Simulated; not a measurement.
# Y2Hg6, a composed functional: a self-consistent calculation at fixed positions

Program: an electronic-structure code (development build), plane waves with its own PAW datasets. The cell is a crystal's, with a point defect. It was generated, and needn't be a real material.

## Input

Lengths are in Å, energies in eV and positions fractional. Keys for the starting density, mixing and convergence are left out.

```yaml
crystal:
  lattice:
    - [3.394947, 5.840199, 0.008605]
    - [-3.40575, 5.846436, -0.021331]
    - [0.022289, -0.00547, 4.986897]
  atoms:
    - { symbol: "Y", position: [0.304383, 0.33225, 0.26583] }
    - { symbol: Hg, position: [0.686425, 0.669004, 0.69967] }
    - { symbol: "Y", position: [0.841675, 0.827922, 0.233442] }
    - { symbol: Hg, position: [0.16204, 0.671239, 0.783028] }
    - { symbol: Hg, position: [0.35061, 0.812893, 0.223478] }
    - { symbol: Hg, position: [0.196192, 0.157797, 0.78447] }
    - { symbol: Hg, position: [0.851153, 0.336097, 0.260419] }
    - { symbol: Hg, position: [0.658132, 0.16366, 0.760335] }
kpoints:
  mp_grid: { grid: [3, 3, 4], shift: [0.5, 0.0, 0.5] }
magnetization:
  spin_polarized: false
scf:
  occupations: { method: fermi_dirac, width: 0.0978 }
  lower_state_search: "off"
hamiltonian:
  pseudopotentials: { kind: paw }
  xc:
    exchange: { pbe: { weight: 1.0, kappa: 1.022, mu: 0.1691 } }
    correlation: pbe
basis:
  ecutwfc: 420
```

## Result

- Free energy: -90042.9462 eV per cell, -11255.3683 eV per atom (its zero depends on the PAW datasets)
- Energy extrapolated to zero smearing: -90042.8663 eV per cell
- Valence electrons: 142
- k-points at the start of the run: 18
- Spin: not polarised

Electrons near each atom are the smooth valence density's integral over a sphere (radii in Å: Y 1.40, Hg 1.40). The spheres may overlap, only waves up to 11 Å⁻¹ are summed, and the values aren't ionic charges.

| Atom | Electrons |
|---|---|
| Y 1 | 8.86 |
| Hg 2 | 18.58 |
| Y 3 | 8.86 |
| Hg 4 | 18.63 |
| Hg 5 | 18.57 |
| Hg 6 | 18.60 |
| Hg 7 | 18.57 |
| Hg 8 | 18.59 |

Long-wave Fourier components of the smooth valence density, as its integral over the cell times exp(-iG·r), in electrons:

| h k l | d, Å | Re | Im |
|---|---|---|---|
| 0 1 0 | 5.882 | -0.71 | 2.31 |
| 1 0 0 | 5.873 | 0.52 | -1.55 |
| 1 1 0 | 5.843 | 0.85 | -13.7 |
| 0 0 1 | 4.987 | 4.63 | 16.0 |
| 0 1 -1 | 3.820 | 4.48 | -4.52 |
| 1 0 1 | 3.814 | 2.52 | -13.2 |
| 1 1 -1 | 3.797 | 22.4 | 13.0 |
| 1 1 1 | 3.789 | -14.8 | -5.96 |
| 1 0 -1 | 3.789 | 2.44 | -7.89 |
| 0 1 1 | 3.788 | 5.70 | 3.36 |
| 1 -1 0 | 3.400 | -15.9 | -0.99 |
| 1 2 0 | 3.383 | -0.28 | 5.64 |
| 2 1 0 | 3.378 | -0.44 | -0.13 |
| 0 2 0 | 2.941 | -43.7 | -14.8 |

This state isn't known to be the ground state.
